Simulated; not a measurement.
# AuNaBa4O8Pb, r2SCAN: a self-consistent calculation at fixed positions

Program: an electronic-structure code (development build), plane waves with its own PAW datasets. The cell is a crystal's, with a point defect. It was generated, and needn't be a real material.

## Input

Lengths are in Å, energies in eV and positions fractional. Keys for the starting density, mixing and convergence are left out.

```yaml
crystal:
  lattice:
    - [0.044529, 6.276697, -0.013955]
    - [6.400087, 0.044529, 0.013798]
    - [3.204429, 3.178696, -7.975632]
  atoms:
    - { symbol: Au, position: [0.004624, 0.007297, 0.008883] }
    - { symbol: Na, position: [0.515147, 0.502988, 0.986852] }
    - { symbol: Ba, position: [0.593158, 0.12342, 0.777754] }
    - { symbol: Ba, position: [0.130201, 0.608685, 0.762653] }
    - { symbol: Ba, position: [0.355265, 0.846441, 0.235074] }
    - { symbol: Ba, position: [0.892523, 0.399416, 0.222406] }
    - { symbol: O, position: [0.330044, 0.359276, 0.283031] }
    - { symbol: O, position: [0.645796, 0.666114, 0.700797] }
    - { symbol: O, position: [0.258932, 0.273283, 0.492217] }
    - { symbol: O, position: [0.743051, 0.722405, 0.508064] }
    - { symbol: O, position: [0.212022, 0.226254, 0.014302] }
    - { symbol: O, position: [0.259631, 0.762979, 0.985557] }
    - { symbol: O, position: [0.745444, 0.738261, 0.024027] }
    - { symbol: O, position: [0.795389, 0.223947, 0.991105] }
    - { symbol: Pb, position: [0.979269, 0.529973, 0.484465] }
kpoints:
  mp_grid: { grid: [3, 3, 3], shift: [0.5, 0.5, 0.5] }
magnetization:
  spin_polarized: false
scf:
  occupations: { method: fermi_dirac, width: 0.0657 }
  lower_state_search: "off"
hamiltonian:
  pseudopotentials: { kind: paw }
  xc: r2scan
total_charge: 2
basis:
  ecutwfc: 500
```

## Result

- Free energy: -54991.4178 eV per cell, -3666.0945 eV per atom (its zero depends on the PAW datasets)
- Energy extrapolated to zero smearing: -54991.4175 eV per cell
- Valence electrons: 128
- k-points at the start of the run: 14
- Spin: not polarised

Electrons near each atom are the smooth valence density's integral over a sphere (radii in Å: Au 1.40, Na 1.40, Ba 1.40, O 0.95, Pb 1.40). The spheres may overlap, only waves up to 11 Å⁻¹ are summed, and the values aren't ionic charges.

| Atom | Electrons |
|---|---|
| Au 1 | 18.07 |
| Na 2 | 8.41 |
| Ba 3 | 7.27 |
| Ba 4 | 7.27 |
| Ba 5 | 7.33 |
| Ba 6 | 7.32 |
| O 7 | 5.40 |
| O 8 | 5.51 |
| O 9 | 5.39 |
| O 10 | 5.66 |
| O 11 | 5.62 |
| O 12 | 5.54 |
| O 13 | 5.51 |
| O 14 | 5.62 |
| Pb 15 | 12.35 |

Long-wave Fourier components of the smooth valence density, as its integral over the cell times exp(-iG·r), in electrons:

| h k l | d, Å | Re | Im |
|---|---|---|---|
| 0 0 1 | 7.975 | 26.9 | -2.29 |
| 0 1 0 | 5.949 | -11.5 | 3.32 |
| 0 1 1 | 5.930 | 17.5 | -2.17 |
| 1 0 1 | 5.849 | -7.35 | -6.45 |
| 1 0 0 | 5.831 | 15.5 | -1.24 |
| 1 1 1 | 4.513 | 31.1 | -5.09 |
| 1 -1 0 | 4.450 | 11.5 | 0.27 |
| 0 1 -1 | 4.099 | 27.7 | -4.31 |
| 0 1 2 | 4.081 | 9.80 | -2.77 |
| 1 0 2 | 4.066 | 28.3 | 2.19 |
| 1 0 -1 | 4.048 | 9.72 | 3.66 |
| 0 0 2 | 3.988 | 32.5 | -0.47 |
| 1 1 2 | 3.928 | -3.49 | -4.06 |
| 1 1 0 | 3.927 | -2.89 | -5.02 |

This state isn't known to be the ground state.
